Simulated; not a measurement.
# BaBi2As2, PBEsol: a self-consistent calculation at fixed positions

Program: an electronic-structure code (development build), plane waves with its own PAW datasets. The cell is a known structure type with other elements put in, then strained and with its atoms displaced. It was generated, and needn't be a real material.

## Input

Lengths are in Å, energies in eV and positions fractional. Keys for the starting density, mixing and convergence are left out.

```yaml
crystal:
  lattice:
    - [-0.006966, 4.941124, 0.02594]
    - [4.88363, -0.006966, 0.011919]
    - [2.424261, 2.436455, -5.813321]
  atoms:
    - { symbol: Ba, position: [0.981325, 0.02771, 0.996781] }
    - { symbol: Bi, position: [0.753683, 0.242973, 0.519208] }
    - { symbol: Bi, position: [0.294303, 0.74893, 0.520146] }
    - { symbol: As, position: [0.383247, 0.350953, 0.23207] }
    - { symbol: As, position: [0.615428, 0.661, 0.7635] }
kpoints:
  mp_grid: { grid: [4, 4, 3], shift: [0.0, 0.0, 0.5] }
magnetization:
  spin_polarized: false
scf:
  occupations: { method: fermi_dirac }
  lower_state_search: "off"
hamiltonian:
  pseudopotentials: { kind: paw }
  xc: pbesol
basis:
  ecutwfc: 420
```

## Result

- Free energy: -39973.2169 eV per cell, -7994.6434 eV per atom (its zero depends on the PAW datasets)
- Energy extrapolated to zero smearing: -39973.1546 eV per cell
- Valence electrons: 70
- k-points at the start of the run: 26
- Spin: not polarised

Electrons near each atom are the smooth valence density's integral over a sphere (radii in Å: Ba 1.40, Bi 1.40, As 1.40). The spheres may overlap, only waves up to 11 Å⁻¹ are summed, and the values aren't ionic charges.

| Atom | Electrons |
|---|---|
| Ba 1 | 7.36 |
| Bi 2 | 12.90 |
| Bi 3 | 12.94 |
| As 4 | 13.93 |
| As 5 | 14.10 |

Long-wave Fourier components of the smooth valence density, as its integral over the cell times exp(-iG·r), in electrons:

| h k l | d, Å | Re | Im |
|---|---|---|---|
| 0 0 1 | 5.832 | -14.7 | 3.22 |
| 1 0 0 | 4.567 | -15.4 | 1.04 |
| 1 0 1 | 4.532 | -9.64 | -0.26 |
| 0 1 0 | 4.513 | -7.67 | -0.51 |
| 0 1 1 | 4.497 | -16.3 | -0.34 |
| 1 -1 0 | 3.478 | 7.60 | 5.33 |
| 1 1 1 | 3.468 | 8.21 | 3.87 |
| 1 0 -1 | 3.071 | 17.5 | 0.11 |
| 0 1 -1 | 3.049 | 18.8 | -1.53 |
| 1 0 2 | 3.040 | 13.6 | 1.70 |
| 0 1 2 | 3.034 | 11.6 | -0.62 |
| 1 1 0 | 2.995 | 16.1 | -2.07 |
| 1 -1 -1 | 2.993 | 25.6 | 0.26 |
| 1 -1 1 | 2.982 | 15.2 | -3.73 |

This state isn't known to be the ground state.
